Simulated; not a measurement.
# Cl2B2N2H10, PBE: a self-consistent calculation at fixed positions

Program: an electronic-structure code (development build), plane waves with its own PAW datasets. The cell is strained, with displaced atoms. It was generated, and needn't be a real material.

## Input

Lengths are in Å, energies in eV and positions fractional. Keys for the starting density, mixing and convergence are left out.

```yaml
crystal:
  lattice:
    - [3.54834, 2.91772, 0.051921]
    - [3.534453, -2.902005, -0.011326]
    - [-0.050215, -0.088536, -8.610419]
  atoms:
    - { symbol: Cl, position: [0.658406, 0.344855, 0.156777] }
    - { symbol: Cl, position: [0.336902, 0.650394, 0.657587] }
    - { symbol: B, position: [0.863661, 0.141344, 0.970445] }
    - { symbol: B, position: [0.148993, 0.852273, 0.480298] }
    - { symbol: "N", position: [0.101621, 0.902816, 0.047056] }
    - { symbol: "N", position: [0.902852, 0.108086, 0.543268] }
    - { symbol: H, position: [0.982328, 0.315122, 0.90959] }
    - { symbol: H, position: [0.035538, 0.687547, 0.405371] }
    - { symbol: H, position: [0.687684, 0.025209, 0.910634] }
    - { symbol: H, position: [0.317719, 0.965882, 0.409554] }
    - { symbol: H, position: [0.213115, 0.79793, 0.949257] }
    - { symbol: H, position: [0.782938, 0.21527, 0.456358] }
    - { symbol: H, position: [0.005455, 0.743341, 0.115486] }
    - { symbol: H, position: [0.000101, 0.255189, 0.617747] }
    - { symbol: H, position: [0.267999, 0.978579, 0.12235] }
    - { symbol: H, position: [0.739089, 0.016171, 0.616544] }
kpoints:
  mp_grid: { grid: [4, 4, 2], shift: [0.5, 0.0, 0.5] }
magnetization:
  spin_polarized: false
scf:
  occupations: { method: fermi_dirac }
  lower_state_search: "off"
hamiltonian:
  pseudopotentials: { kind: paw }
  xc: pbe
basis:
  ecutwfc: 420
```

## Result

- Free energy: -3404.3560 eV per cell, -212.7723 eV per atom (its zero depends on the PAW datasets)
- Energy extrapolated to zero smearing: -3404.3560 eV per cell
- Valence electrons: 40
- k-points at the start of the run: 16
- Spin: not polarised

Electrons near each atom are the smooth valence density's integral over a sphere (radii in Å: Cl 1.28, B 1.15, N 1.02, H 0.66). The spheres may overlap, only waves up to 11 Å⁻¹ are summed, and the values aren't ionic charges.

| Atom | Electrons |
|---|---|
| Cl 1 | 6.25 |
| Cl 2 | 6.31 |
| B 3 | 3.71 |
| B 4 | 3.71 |
| N 5 | 5.46 |
| N 6 | 5.48 |
| H 7 | 0.82 |
| H 8 | 0.82 |
| H 9 | 0.83 |
| H 10 | 0.81 |
| H 11 | 0.87 |
| H 12 | 1.00 |
| H 13 | 0.81 |
| H 14 | 0.83 |
| H 15 | 0.80 |
| H 16 | 0.76 |

Long-wave Fourier components of the smooth valence density, as its integral over the cell times exp(-iG·r), in electrons:

| h k l | d, Å | Re | Im |
|---|---|---|---|
| 0 0 1 | 8.608 | -0.04 | 0.04 |
| 1 0 0 | 4.506 | 6.52 | -0.36 |
| 0 1 0 | 4.486 | 6.03 | -0.22 |
| 0 0 2 | 4.304 | 9.63 | -11.3 |
| 1 0 -1 | 4.031 | -3.46 | 2.04 |
| 0 1 1 | 3.993 | -2.79 | -2.00 |
| 0 1 -1 | 3.964 | 3.23 | -1.72 |
| 1 0 1 | 3.954 | 3.30 | 2.33 |
| 1 1 0 | 3.541 | 20.0 | -0.19 |
| 1 1 -1 | 3.288 | 0.15 | -0.08 |
| 1 1 1 | 3.262 | -0.37 | -0.15 |
| 1 0 -2 | 3.150 | 8.92 | -1.25 |
| 0 1 2 | 3.120 | 8.69 | 1.27 |
| 0 1 -2 | 3.092 | 8.73 | -1.59 |

This state isn't known to be the ground state.
